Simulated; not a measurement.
# Pd2LaAl3, PBE: a self-consistent calculation at fixed positions

Program: an electronic-structure code (development build), plane waves with its own PAW datasets. The cell matches entry 1522022 of the Crystallography Open Database, at 1.001 times its volume per atom.

## Input

Lengths are in Å, energies in eV and positions fractional. Keys for the starting density, mixing and convergence are left out.

```yaml
crystal:
  lattice:
    - [5.510094, 0.0, 0.0]
    - [-2.755047, 4.771884, 0.0]
    - [0.0, 0.0, 4.228164]
  atoms:
    - { symbol: Pd, position: [0.3333, 0.6667, 0.0] }
    - { symbol: Pd, position: [0.6666, 0.3333, 0.0] }
    - { symbol: La, position: [0.0, 0.0, 0.0] }
    - { symbol: Al, position: [0.5, 0.0, 0.5] }
    - { symbol: Al, position: [0.5, 0.5, 0.5] }
    - { symbol: Al, position: [0.0, 0.5, 0.5] }
kpoints:
  mp_grid: { grid: [4, 4, 4], shift: [0.0, 0.0, 0.5] }
magnetization:
  spin_polarized: false
scf:
  occupations: { method: fermi_dirac, width: 0.018 }
  lower_state_search: "off"
hamiltonian:
  pseudopotentials: { kind: paw }
  xc: pbe
basis:
  ecutwfc: 420
```

## Result

- Free energy: -21813.2933 eV per cell, -3635.5489 eV per atom (its zero depends on the PAW datasets)
- Energy extrapolated to zero smearing: -21813.2916 eV per cell
- Valence electrons: 56
- k-points at the start of the run: 14
- Spin: not polarised

Electrons near each atom are the smooth valence density's integral over a sphere (radii in Å: Pd 1.40, La 1.40, Al 1.40). The spheres may overlap, only waves up to 11 Å⁻¹ are summed, and the values aren't ionic charges.

| Atom | Electrons |
|---|---|
| Pd 1 | 17.44 |
| Pd 2 | 17.44 |
| La 3 | 8.23 |
| Al 4 | 2.24 |
| Al 5 | 2.25 |
| Al 6 | 2.25 |

Long-wave Fourier components of the smooth valence density, as its integral over the cell times exp(-iG·r), in electrons:

| h k l | d, Å | Re | Im |
|---|---|---|---|
| 0 1 0 | 4.772 | -9.53 | 0.00 |
| 1 0 0 | 4.772 | -9.54 | 0.00 |
| 1 -1 0 | 4.772 | -9.54 | 0.00 |
| 0 0 1 | 4.228 | 31.0 | 0.00 |
| 0 1 1 | 3.165 | -7.17 | 0.00 |
| 0 1 -1 | 3.165 | -7.17 | 0.00 |
| 1 0 1 | 3.165 | -7.17 | 0.00 |
| 1 0 -1 | 3.165 | -7.17 | 0.00 |
| 1 -1 1 | 3.165 | -7.17 | 0.00 |
| 1 -1 -1 | 3.165 | -7.17 | 0.00 |
| 1 1 0 | 2.755 | 24.6 | 0.01 |
| 1 -2 0 | 2.755 | 24.6 | 0.01 |
| 2 -1 0 | 2.755 | 24.6 | 0.01 |
| 0 2 0 | 2.386 | -6.76 | 0.00 |

This state isn't known to be the ground state.
